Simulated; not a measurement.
# YNaSe2, a composed functional: a self-consistent calculation at fixed positions

Program: an electronic-structure code (development build), plane waves with its own PAW datasets. The cell is a known structure type with other elements put in, at an estimated volume. It was generated, and needn't be a real material.

## Input

Lengths are in Å, energies in eV and positions fractional. Keys for the starting density, mixing and convergence are left out.

```yaml
crystal:
  lattice:
    - [4.127807, 0.0, 0.0]
    - [-2.063904, 3.574789, 0.0]
    - [-2.063904, 1.191596, 6.902258]
  atoms:
    - { symbol: "Y", position: [0.5, 0.5, 0.5] }
    - { symbol: Na, position: [0.0, 0.0, 0.0] }
    - { symbol: Se, position: [0.2426, 0.7574, 0.7278] }
    - { symbol: Se, position: [0.7574, 0.2426, 0.2722] }
kpoints:
  mp_grid: { grid: [5, 5, 3], shift: [0.0, 0.0, 0.0] }
magnetization:
  spin_polarized: false
scf:
  occupations: { method: fermi_dirac }
  lower_state_search: "off"
hamiltonian:
  pseudopotentials: { kind: paw }
  xc:
    exchange: { pbe: { weight: 1.0, kappa: 0.702, mu: 0.126 } }
    correlation: pbesol
basis:
  ecutwfc: 420
```

## Result

- Free energy: -16128.8866 eV per cell, -4032.2217 eV per atom (its zero depends on the PAW datasets)
- Energy extrapolated to zero smearing: -16128.8866 eV per cell
- Valence electrons: 52
- k-points at the start of the run: 24
- Spin: not polarised

Electrons near each atom are the smooth valence density's integral over a sphere (radii in Å: Y 1.40, Na 1.40, Se 1.40). The spheres may overlap, only waves up to 11 Å⁻¹ are summed, and the values aren't ionic charges.

| Atom | Electrons |
|---|---|
| Y 1 | 8.82 |
| Na 2 | 8.25 |
| Se 3 | 15.12 |
| Se 4 | 15.12 |

Long-wave Fourier components of the smooth valence density, as its integral over the cell times exp(-iG·r), in electrons:

| h k l | d, Å | Re | Im |
|---|---|---|---|
| 0 0 1 | 6.902 | -5.02 | 0.00 |
| 1 0 0 | 3.523 | 2.06 | 0.00 |
| 1 -1 -1 | 3.523 | 2.06 | 0.00 |
| 0 1 0 | 3.523 | 2.06 | 0.00 |
| 0 0 2 | 3.451 | -9.84 | 0.00 |
| 1 0 -1 | 3.379 | -10.6 | 0.00 |
| 1 -1 0 | 3.379 | -10.6 | 0.00 |
| 0 1 1 | 3.379 | -10.6 | 0.00 |
| 1 0 1 | 2.942 | 32.9 | 0.00 |
| 0 1 -1 | 2.942 | 32.9 | 0.00 |
| 1 -1 -2 | 2.942 | 32.9 | 0.00 |
| 0 1 2 | 2.706 | 6.46 | 0.00 |
| 1 0 -2 | 2.706 | 6.46 | 0.00 |
| 1 -1 1 | 2.706 | 6.46 | 0.00 |

This state isn't known to be the ground state.
